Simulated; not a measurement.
# SeU, PBE: a self-consistent calculation at fixed positions

Program: an electronic-structure code (development build), plane waves with its own PAW datasets. The cell matches entry 1538956 of the Crystallography Open Database, at 1.027 times its volume per atom.

## Input

Lengths are in Å, energies in eV and positions fractional. Keys for the starting density, mixing and convergence are left out.

```yaml
crystal:
  lattice:
    - [0.0, 2.888696, 2.888696]
    - [2.888696, 0.0, 2.888696]
    - [2.888696, 2.888696, 0.0]
  atoms:
    - { symbol: Se, position: [0.0, 0.0, 0.0] }
    - { symbol: U, position: [0.5, 0.5, 0.5] }
kpoints:
  mp_grid: { grid: [5, 5, 5], shift: [0.0, 0.0, 0.0] }
magnetization:
  spin_polarized: false
scf:
  occupations: { method: fermi_dirac }
  lower_state_search: "off"
hamiltonian:
  pseudopotentials: { kind: paw }
  xc: pbe
basis:
  ecutwfc: 420
```

## Result

- Free energy: -19561.3609 eV per cell, -9780.6805 eV per atom (its zero depends on the PAW datasets)
- Energy extrapolated to zero smearing: -19561.2092 eV per cell
- Valence electrons: 30
- k-points at the start of the run: 10
- Spin: not polarised

Electrons near each atom are the smooth valence density's integral over a sphere (radii in Å: Se 1.40, U 1.40). The spheres may overlap, only waves up to 11 Å⁻¹ are summed, and the values aren't ionic charges.

| Atom | Electrons |
|---|---|
| Se 1 | 15.29 |
| U 2 | 10.87 |

Long-wave Fourier components of the smooth valence density, as the integral over the cell of the density times exp(-iG·r), in electrons:

| h k l | d, Å | Re | Im |
|---|---|---|---|
| 0 0 1 | 3.336 | 5.18 | 0.00 |
| 0 1 0 | 3.336 | 5.18 | 0.00 |
| 1 0 0 | 3.336 | 5.18 | 0.00 |
| 1 1 1 | 3.336 | 5.18 | 0.00 |
| 0 1 1 | 2.889 | 15.7 | 0.00 |
| 1 0 1 | 2.889 | 15.7 | 0.00 |
| 1 1 0 | 2.889 | 15.7 | 0.00 |
| 1 2 1 | 2.043 | 10.2 | 0.00 |
| 2 1 1 | 2.043 | 10.2 | 0.00 |
| 0 1 -1 | 2.043 | 10.2 | 0.00 |
| 1 0 -1 | 2.043 | 10.2 | 0.00 |
| 1 1 2 | 2.043 | 10.2 | 0.00 |
| 1 -1 0 | 2.043 | 10.2 | 0.00 |
| 0 1 2 | 1.742 | 5.53 | 0.00 |

This state isn't known to be the ground state.
